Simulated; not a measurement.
# S2Tm2, r2SCAN: a self-consistent calculation at fixed positions

Program: an electronic-structure code (development build), plane waves with its own PAW datasets. The cell is a known structure type with other elements put in, at an estimated volume. It was generated, and needn't be a real material.

## Input

Lengths are in Å, energies in eV and positions fractional. Keys for the starting density, mixing and convergence are left out.

```yaml
crystal:
  lattice:
    - [2.691157, 2.691157, 5.382314]
    - [-2.691157, 2.691157, 0.0]
    - [2.691157, 2.691157, 0.0]
  atoms:
    - { symbol: S, position: [0.0, 0.5, 0.5] }
    - { symbol: S, position: [0.5, 0.0, 0.5] }
    - { symbol: Tm, position: [0.0, 0.0, 0.0], spin: 2.0 }
    - { symbol: Tm, position: [0.5, 0.5, 0.0], spin: 2.0 }
kpoints:
  mp_grid: { grid: [4, 5, 6], shift: [0.0, 0.0, 0.0] }
magnetization:
  spin_polarized: true
scf:
  occupations: { method: tetrahedron }
hamiltonian:
  pseudopotentials: { kind: paw }
  xc: r2scan
basis:
  ecutwfc: 500
```

## Result

- Free energy: -27666.8092 eV per cell, -6916.7023 eV per atom (its zero depends on the PAW datasets)
- Valence electrons: 58
- k-points at the start of the run: 42
- Spin: collinear
- Total spin moment of the cell: about 2.5 μB

Electrons near each atom are the smooth valence density's integral over a sphere (radii in Å: S 1.32, Tm 1.40). The spheres may overlap, only waves up to 11 Å⁻¹ are summed, and the values aren't ionic charges. The spin moments are the program's own, from other spheres that don't overlap.

| Atom | Electrons | Spin moment, μB |
|---|---|---|
| S 1 | 5.63 | -0.01 |
| S 2 | 5.63 | -0.01 |
| Tm 3 | 21.04 | 1.33 |
| Tm 4 | 21.04 | 1.33 |

Long-wave Fourier components of the smooth valence density, as its integral over the cell times exp(-iG·r), in electrons:

| h k l | d, Å | Re | Im |
|---|---|---|---|
| 0 0 1 | 3.107 | 26.5 | 0.00 |
| 1 1 0 | 3.107 | 26.5 | 0.00 |
| 1 -1 0 | 3.107 | 26.5 | 0.00 |
| 2 0 1 | 3.107 | 26.5 | 0.00 |
| 1 1 1 | 2.691 | 33.9 | 0.00 |
| 1 -1 1 | 2.691 | 33.9 | 0.00 |
| 2 0 0 | 2.691 | 33.9 | 0.00 |
| 3 1 1 | 1.903 | 23.3 | 0.00 |
| 3 -1 1 | 1.903 | 23.3 | 0.00 |
| 0 2 0 | 1.903 | 23.3 | 0.00 |
| 1 1 -1 | 1.903 | 23.3 | 0.00 |
| 1 -1 -1 | 1.903 | 23.3 | 0.00 |
| 2 0 2 | 1.903 | 23.3 | 0.00 |
| 0 2 1 | 1.623 | 18.1 | 0.00 |

This state isn't known to be the ground state. An open f shell has many self-consistent states, and a run often ends in a higher one.
